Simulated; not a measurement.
# Cm2O4, PBE +U: a self-consistent calculation at fixed positions

Program: an electronic-structure code (development build), plane waves with its own PAW datasets. The cell is a known structure type with other elements put in, at an estimated volume. It was generated, and needn't be a real material.

## Input

Lengths are in Å, energies in eV and positions fractional. Keys for the starting density, mixing and convergence are left out.

```yaml
crystal:
  lattice:
    - [2.71357918, 2.71357918, 0.0]
    - [-2.71357918, 2.71357918, 0.0]
    - [0.0, 0.0, 5.42715835]
  atoms:
    - { symbol: Cm, position: [0.0, 0.0, 0.0], spin: 6.0 }
    - { symbol: Cm, position: [0.5, 0.5, 0.5], spin: -6.0 }
    - { symbol: O, position: [0.5, 0.0, 0.25] }
    - { symbol: O, position: [0.0, 0.5, 0.75] }
    - { symbol: O, position: [0.5, 0.0, 0.75] }
    - { symbol: O, position: [0.0, 0.5, 0.25] }
kpoints:
  mp_grid: { grid: [5, 5, 4], shift: [0.0, 0.0, 0.0] }
magnetization:
  spin_polarized: true
scf:
  occupations: { method: fermi_dirac, width: 0.0383 }
hamiltonian:
  pseudopotentials: { kind: paw }
  xc: pbe
  hubbard:
    projectors: all-electron-ortho-atomic
    sites: [{ species: Cm, l: f, u_eff: 6.6 }]
basis:
  ecutwfc: 420
```

## Result

- Free energy: -34662.2291 eV per cell, -5777.0382 eV per atom (its zero depends on the PAW datasets)
- Energy extrapolated to zero smearing: -34662.2198 eV per cell
- Valence electrons: 60
- k-points at the start of the run: 18
- Spin: collinear
- Total spin moment of the cell: about -12.0 μB

Electrons near each atom are the smooth valence density's integral over a sphere (radii in Å: Cm 1.40, O 0.95). The spheres may overlap, only waves up to 11 Å⁻¹ are summed, and the values aren't ionic charges. The spin moments are the program's own, from other spheres that don't overlap.

| Atom | Electrons | Spin moment, μB |
|---|---|---|
| Cm 1 | 15.48 | -6.28 |
| Cm 2 | 15.48 | -6.28 |
| O 3 | 5.66 | 0.40 |
| O 4 | 5.66 | 0.40 |
| O 5 | 5.66 | 0.40 |
| O 6 | 5.66 | 0.40 |

Long-wave Fourier components of the smooth valence density, as its integral over the cell times exp(-iG·r), in electrons:

| h k l | d, Å | Re | Im |
|---|---|---|---|
| 0 1 1 | 3.133 | 20.0 | 0.00 |
| 0 1 -1 | 3.133 | 20.0 | 0.00 |
| 1 0 1 | 3.133 | 20.0 | 0.00 |
| 1 0 -1 | 3.133 | 20.0 | 0.00 |
| 1 -1 0 | 2.714 | 0.34 | 0.00 |
| 1 1 0 | 2.714 | 0.34 | 0.00 |
| 0 0 2 | 2.714 | 0.33 | 0.00 |
| 0 2 0 | 1.919 | 21.4 | 0.00 |
| 2 0 0 | 1.919 | 21.4 | 0.00 |
| 1 -1 2 | 1.919 | 21.4 | 0.00 |
| 1 -1 -2 | 1.919 | 21.4 | 0.00 |
| 1 1 2 | 1.919 | 21.4 | 0.00 |
| 1 1 -2 | 1.919 | 21.4 | 0.00 |
| 2 -1 1 | 1.636 | 6.95 | 0.00 |

This state isn't known to be the ground state. An open f shell has many self-consistent states, and a run often ends in a higher one.
